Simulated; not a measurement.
# Sn8Sr2, PBE: a self-consistent calculation at fixed positions

Program: an electronic-structure code (development build), plane waves with its own PAW datasets. The cell is disordered. It was generated, and needn't be a real material.

## Input

Lengths are in Å, energies in eV and positions fractional. Keys for the starting density, mixing and convergence are left out.

```yaml
crystal:
  lattice:
    - [6.270509, 0.000953, -0.961336]
    - [0.10154, 7.522054, 0.185965]
    - [-0.348889, 0.773992, 6.566463]
  atoms:
    - { symbol: Sn, position: [0.63351, 0.548849, 0.780691] }
    - { symbol: Sn, position: [0.072108, 0.697848, 0.940065] }
    - { symbol: Sn, position: [0.09263, 0.353825, 0.257789] }
    - { symbol: Sn, position: [0.656698, 0.279566, 0.3528] }
    - { symbol: Sn, position: [0.533406, 0.657768, 0.166835] }
    - { symbol: Sn, position: [0.666498, 0.885825, 0.499577] }
    - { symbol: Sn, position: [0.343784, 0.123732, 0.638127] }
    - { symbol: Sn, position: [0.377234, 0.040386, 0.099176] }
    - { symbol: Sr, position: [0.868625, 0.140465, 0.8591] }
    - { symbol: Sr, position: [0.15553, 0.745597, 0.448764] }
kpoints:
  mp_grid: { grid: [3, 3, 3], shift: [0.5, 0.0, 0.0] }
magnetization:
  spin_polarized: false
scf:
  occupations: { method: fermi_dirac }
  lower_state_search: "off"
hamiltonian:
  pseudopotentials: { kind: paw }
  xc: pbe
basis:
  ecutwfc: 420
```

## Result

- Free energy: -55283.1788 eV per cell, -5528.3179 eV per atom (its zero depends on the PAW datasets)
- Energy extrapolated to zero smearing: -55283.0814 eV per cell
- Valence electrons: 132
- k-points at the start of the run: 14
- Spin: not polarised

Electrons near each atom are the smooth valence density's integral over a sphere (radii in Å: Sn 1.40, Sr 1.40). The spheres may overlap, only waves up to 11 Å⁻¹ are summed, and the values aren't ionic charges.

| Atom | Electrons |
|---|---|
| Sn 1 | 12.17 |
| Sn 2 | 12.22 |
| Sn 3 | 12.20 |
| Sn 4 | 12.24 |
| Sn 5 | 12.25 |
| Sn 6 | 12.33 |
| Sn 7 | 12.22 |
| Sn 8 | 12.27 |
| Sr 9 | 8.06 |
| Sr 10 | 8.06 |

Long-wave Fourier components of the smooth valence density, as the integral over the cell of the density times exp(-iG·r), in electrons:

| h k l | d, Å | Re | Im |
|---|---|---|---|
| 0 1 0 | 7.444 | 2.88 | 2.10 |
| 0 0 1 | 6.415 | -0.89 | -10.1 |
| 1 0 0 | 6.208 | -17.1 | 0.84 |
| 0 1 1 | 5.253 | -14.7 | 12.9 |
| 1 0 -1 | 5.005 | 14.6 | -12.1 |
| 1 1 0 | 4.863 | -8.47 | -9.22 |
| 1 -1 0 | 4.678 | -7.36 | -8.56 |
| 0 1 -1 | 4.543 | -2.59 | 2.27 |
| 1 -1 -1 | 4.321 | -15.5 | -16.1 |
| 1 0 1 | 4.063 | 1.83 | -4.44 |
| 1 1 -1 | 4.005 | 9.56 | -13.2 |
| 1 1 1 | 3.758 | 3.41 | -4.46 |
| 0 2 0 | 3.722 | -12.1 | -18.0 |
| 0 2 1 | 3.445 | 27.2 | -9.17 |

This state isn't known to be the ground state.
